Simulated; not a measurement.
# Cu4H4, PBEsol +U: a self-consistent calculation at fixed positions

Program: an electronic-structure code (development build), plane waves with its own PAW datasets. The cell is strained, with displaced atoms. It was generated, and needn't be a real material.

## Input

Lengths are in Å, energies in eV and positions fractional. Keys for the starting density, mixing and convergence are left out.

```yaml
crystal:
  lattice:
    - [4.297088, 2.455225, 0.054753]
    - [-1.454602, 2.493745, -0.057052]
    - [0.089158, -0.053592, 4.813105]
  atoms:
    - { symbol: Cu, position: [0.170492, 0.48351, 0.986426], spin: 1.0 }
    - { symbol: Cu, position: [0.674655, 0.01274, 0.001707], spin: 1.0 }
    - { symbol: Cu, position: [0.319869, 0.993055, 0.512332], spin: 1.0 }
    - { symbol: Cu, position: [0.819601, 0.513941, 0.517133], spin: 1.0 }
    - { symbol: H, position: [0.165471, 0.508193, 0.381653], spin: 0.0 }
    - { symbol: H, position: [0.671803, 0.008336, 0.37054], spin: 0.0 }
    - { symbol: H, position: [0.329983, 0.003556, 0.883749], spin: 0.0 }
    - { symbol: H, position: [0.824693, 0.486163, 0.882983], spin: 0.0 }
kpoints:
  mp_grid: { grid: [4, 6, 4], shift: [0.5, 0.0, 0.5] }
magnetization:
  spin_polarized: true
scf:
  occupations: { method: cold, width: 0.0438 }
  lower_state_search: "off"
hamiltonian:
  pseudopotentials: { kind: paw }
  xc: pbesol
  hubbard:
    projectors: all-electron-ortho-atomic
    sites: [{ species: Cu, l: d, u_eff: 4.7 }]
basis:
  ecutwfc: 420
```

## Result

- Free energy: -26414.9679 eV per cell, -3301.8710 eV per atom (its zero depends on the PAW datasets)
- Energy extrapolated to zero smearing: -26414.9679 eV per cell
- Valence electrons: 80
- k-points at the start of the run: 48
- Spin: collinear, with every site's spin moment under 0.01 μB

Electrons near each atom are the smooth valence density's integral over a sphere (radii in Å: Cu 1.40, H 0.66). The spheres may overlap, only waves up to 11 Å⁻¹ are summed, and the values aren't ionic charges.

| Atom | Electrons |
|---|---|
| Cu 1 | 18.57 |
| Cu 2 | 18.58 |
| Cu 3 | 18.53 |
| Cu 4 | 18.53 |
| H 5 | 0.67 |
| H 6 | 0.68 |
| H 7 | 0.70 |
| H 8 | 0.71 |

Long-wave Fourier components of the smooth valence density, as the integral over the cell of the density times exp(-iG·r), in electrons:

| h k l | d, Å | Re | Im |
|---|---|---|---|
| 1 0 0 | 4.948 | 0.38 | 0.25 |
| 0 0 1 | 4.809 | 0.13 | 4.34 |
| 1 0 1 | 3.486 | 1.24 | 1.19 |
| 1 0 -1 | 3.413 | -0.60 | -0.59 |
| 0 1 0 | 2.885 | 0.07 | -0.83 |
| 0 1 -1 | 2.517 | 0.05 | -2.55 |
| 1 -1 0 | 2.502 | -23.9 | -0.72 |
| 1 1 0 | 2.483 | -25.2 | -0.55 |
| 2 0 0 | 2.474 | -32.9 | -1.55 |
| 0 1 1 | 2.433 | 0.02 | -5.83 |
| 0 0 2 | 2.405 | 51.3 | -0.69 |
| 1 -1 1 | 2.260 | 1.11 | 42.2 |
| 1 1 -1 | 2.227 | -3.31 | 43.8 |
| 2 0 1 | 2.219 | -0.28 | -39.9 |

This state isn't known to be the ground state.
